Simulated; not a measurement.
# RhCl4K2, PBE: a self-consistent calculation at fixed positions

Program: an electronic-structure code (development build), plane waves with its own PAW datasets. The cell is a known structure type with other elements put in, then strained and with its atoms displaced. It was generated, and needn't be a real material.

## Input

Lengths are in Å, energies in eV and positions fractional. Keys for the starting density, mixing and convergence are left out.

```yaml
crystal:
  lattice:
    - [6.926029, -0.004265, -0.041488]
    - [-0.004265, 6.975059, -0.021122]
    - [-0.024128, -0.012284, 3.968202]
  atoms:
    - { symbol: Rh, position: [0.019765, 0.980081, 0.000826] }
    - { symbol: Cl, position: [0.237421, 0.221727, 0.014633] }
    - { symbol: Cl, position: [0.772748, 0.232599, 0.990215] }
    - { symbol: Cl, position: [0.767426, 0.774049, 0.982609] }
    - { symbol: Cl, position: [0.226704, 0.772957, 0.999368] }
    - { symbol: K, position: [0.498383, 0.012215, 0.455701] }
    - { symbol: K, position: [0.013927, 0.521598, 0.520286] }
kpoints:
  mp_grid: { grid: [3, 3, 5], shift: [0.5, 0.5, 0.5] }
magnetization:
  spin_polarized: false
scf:
  occupations: { method: fermi_dirac }
  lower_state_search: "off"
hamiltonian:
  pseudopotentials: { kind: paw }
  xc: pbe
basis:
  ecutwfc: 420
```

## Result

- Free energy: -13804.4691 eV per cell, -1972.0670 eV per atom (its zero depends on the PAW datasets)
- Energy extrapolated to zero smearing: -13804.3571 eV per cell
- Valence electrons: 63
- k-points at the start of the run: 23
- Spin: not polarised

Electrons near each atom are the smooth valence density's integral over a sphere (radii in Å: Rh 1.40, Cl 1.28, K 1.40). The spheres may overlap, only waves up to 11 Å⁻¹ are summed, and the values aren't ionic charges.

| Atom | Electrons |
|---|---|
| Rh 1 | 16.58 |
| Cl 2 | 6.31 |
| Cl 3 | 6.23 |
| Cl 4 | 6.30 |
| Cl 5 | 6.53 |
| K 6 | 7.85 |
| K 7 | 7.84 |

Long-wave Fourier components of the smooth valence density, as its integral over the cell times exp(-iG·r), in electrons:

| h k l | d, Å | Re | Im |
|---|---|---|---|
| 0 1 0 | 6.975 | 19.0 | 2.31 |
| 1 0 0 | 6.926 | 18.2 | -2.60 |
| 1 -1 0 | 4.918 | 0.16 | -4.95 |
| 1 1 0 | 4.911 | 0.73 | 1.85 |
| 0 0 1 | 3.968 | 19.6 | -0.59 |
| 0 2 0 | 3.487 | 6.40 | 0.63 |
| 2 0 0 | 3.463 | 6.38 | -3.60 |
| 1 0 -1 | 3.461 | 14.5 | -3.20 |
| 0 1 -1 | 3.458 | 15.0 | 3.41 |
| 0 1 1 | 3.440 | 13.3 | -1.19 |
| 1 0 1 | 3.425 | 12.4 | 1.35 |
| 1 -2 0 | 3.116 | 9.05 | -4.15 |
| 1 2 0 | 3.113 | 8.36 | 0.25 |
| 1 1 -1 | 3.106 | 21.4 | -2.47 |

This state isn't known to be the ground state.
